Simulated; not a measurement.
# N3Ca3B, a composed functional: a self-consistent calculation at fixed positions

Program: an electronic-structure code (development build), plane waves with its own PAW datasets. The cell matches entry 1511018 of the Crystallography Open Database, at 1.015 times its volume per atom.

## Input

Lengths are in Å, energies in eV and positions fractional. Keys for the starting density, mixing and convergence are left out.

```yaml
crystal:
  lattice:
    - [3.567268, 0.0, 0.0]
    - [0.0, 3.567268, 0.0]
    - [0.0, 0.0, 8.254948]
  atoms:
    - { symbol: "N", position: [0.0, 0.0, 0.3354] }
    - { symbol: "N", position: [0.0, 0.0, 0.6646] }
    - { symbol: Ca, position: [0.5, 0.5, 0.2778] }
    - { symbol: Ca, position: [0.5, 0.5, 0.7222] }
    - { symbol: "N", position: [0.5, 0.5, 0.0] }
    - { symbol: Ca, position: [0.0, 0.0, 0.0] }
    - { symbol: B, position: [0.0, 0.0, 0.5] }
kpoints:
  mp_grid: { grid: [3, 3, 1], shift: [0, 0, 0] }
magnetization:
  spin_polarized: false
scf:
  occupations: { method: fermi_dirac }
hamiltonian:
  pseudopotentials: { kind: paw }
  xc: { preset: r2scan0, exx: 0.051 }
basis:
  ecutwfc: 500
```

## Result

The hybrid ran on the mesh above. Its free energy and density were then corrected to a 5×5×2 mesh, by adding the change that an r2SCAN run showed between the two meshes.

- Free energy: -6784.4731 eV per cell, -969.2104 eV per atom (its zero depends on the PAW datasets)
- Valence electrons: 48
- k-points at the start of the run: 3
- Spin: not polarised

Electrons near each atom are the smooth valence density's integral over a sphere (radii in Å: N 1.02, Ca 1.40, B 1.15). The spheres may overlap, only waves up to 11 Å⁻¹ are summed, and the values aren't ionic charges.

| Atom | Electrons |
|---|---|
| N 1 | 5.10 |
| N 2 | 5.10 |
| Ca 3 | 8.58 |
| Ca 4 | 8.58 |
| N 5 | 4.80 |
| Ca 6 | 8.54 |
| B 7 | 4.30 |

Long-wave Fourier components of the smooth valence density, as its integral over the cell times exp(-iG·r), in electrons:

| h k l | d, Å | Re | Im |
|---|---|---|---|
| 0 0 1 | 8.255 | 3.34 | 0.00 |
| 0 0 2 | 4.128 | -3.98 | 0.00 |
| 0 1 0 | 3.567 | -0.93 | 0.00 |
| 1 0 0 | 3.567 | -0.93 | 0.00 |
| 0 1 1 | 3.275 | -1.11 | 0.00 |
| 0 1 -1 | 3.275 | -1.11 | 0.00 |
| 1 0 1 | 3.275 | -1.11 | 0.00 |
| 1 0 -1 | 3.275 | -1.11 | 0.00 |
| 0 0 3 | 2.752 | 19.6 | 0.00 |
| 0 1 2 | 2.699 | 9.63 | 0.00 |
| 0 1 -2 | 2.699 | 9.63 | 0.00 |
| 1 0 2 | 2.699 | 9.63 | 0.00 |
| 1 0 -2 | 2.699 | 9.63 | 0.00 |
| 1 1 0 | 2.522 | 24.2 | 0.00 |

This state isn't known to be the ground state.
